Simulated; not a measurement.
# Sm2Ge2K2S8, r2SCAN: a self-consistent calculation at fixed positions

Program: an electronic-structure code (development build), plane waves with its own PAW datasets. The cell is a known structure type with other elements put in, then strained and with its atoms displaced. It was generated, and needn't be a real material.

## Input

Lengths are in Å, energies in eV and positions fractional. Keys for the starting density, mixing and convergence are left out.

```yaml
crystal:
  lattice:
    - [6.486223, -0.008353, -0.007884]
    - [-0.008531, 6.63709, 0.038919]
    - [-2.630215, 0.05132, 8.148351]
  atoms:
    - { symbol: Sm, position: [0.263061, 0.975036, 0.934199] }
    - { symbol: Sm, position: [0.73773, 0.469844, 0.052572] }
    - { symbol: Ge, position: [0.732205, 0.009181, 0.831319] }
    - { symbol: Ge, position: [0.288684, 0.507224, 0.18184] }
    - { symbol: K, position: [0.214612, 0.006916, 0.43655] }
    - { symbol: K, position: [0.760639, 0.49072, 0.573] }
    - { symbol: S, position: [0.48541, 0.225827, 0.765897] }
    - { symbol: S, position: [0.515847, 0.728348, 0.230484] }
    - { symbol: S, position: [0.475566, 0.219275, 0.210665] }
    - { symbol: S, position: [0.511584, 0.744588, 0.773041] }
    - { symbol: S, position: [0.928309, 0.001582, 0.664807] }
    - { symbol: S, position: [0.077758, 0.502198, 0.334049] }
    - { symbol: S, position: [0.081353, 0.543028, 0.931481] }
    - { symbol: S, position: [0.907695, 0.043979, 0.081192] }
kpoints:
  mp_grid: { grid: [3, 3, 3], shift: [0.0, 0.5, 0.5] }
magnetization:
  spin_polarized: false
scf:
  occupations: { method: gaussian, width: 0.0278 }
  lower_state_search: standard
hamiltonian:
  pseudopotentials: { kind: paw }
  xc: r2scan
basis:
  ecutwfc: 500
```

## Result

- Free energy: -35461.9389 eV per cell, -2532.9956 eV per atom (its zero depends on the PAW datasets)
- Energy extrapolated to zero smearing: -35461.9275 eV per cell
- Valence electrons: 126
- k-points at the start of the run: 14
- Spin: not polarised

Electrons near each atom are the smooth valence density's integral over a sphere (radii in Å: Sm 1.40, Ge 1.40, K 1.40, S 1.32). The spheres may overlap, only waves up to 11 Å⁻¹ are summed, and the values aren't ionic charges.

| Atom | Electrons |
|---|---|
| Sm 1 | 13.60 |
| Sm 2 | 13.57 |
| Ge 3 | 13.77 |
| Ge 4 | 13.80 |
| K 5 | 7.82 |
| K 6 | 7.82 |
| S 7 | 5.53 |
| S 8 | 5.57 |
| S 9 | 5.39 |
| S 10 | 5.41 |
| S 11 | 5.45 |
| S 12 | 5.44 |
| S 13 | 5.46 |
| S 14 | 5.47 |

Long-wave Fourier components of the smooth valence density, as its integral over the cell times exp(-iG·r), in electrons:

| h k l | d, Å | Re | Im |
|---|---|---|---|
| 0 0 1 | 8.145 | 31.2 | 0.77 |
| 0 1 0 | 6.637 | 0.94 | -1.28 |
| 1 0 0 | 6.170 | -6.77 | 0.19 |
| 1 0 -1 | 5.865 | 14.1 | 0.93 |
| 0 1 1 | 5.175 | -0.98 | 28.4 |
| 0 1 -1 | 5.116 | 1.70 | -28.7 |
| 1 1 0 | 4.522 | 6.33 | -5.76 |
| 1 -1 0 | 4.516 | -3.15 | -5.35 |
| 1 -1 -1 | 4.411 | -8.53 | 4.70 |
| 1 1 -1 | 4.379 | 3.10 | 4.27 |
| 1 0 1 | 4.319 | -23.3 | 2.03 |
| 0 0 2 | 4.072 | -2.88 | 0.61 |
| 1 0 -2 | 4.015 | 4.80 | 0.18 |
| 1 1 1 | 3.632 | 4.23 | 1.70 |

This state isn't known to be the ground state.
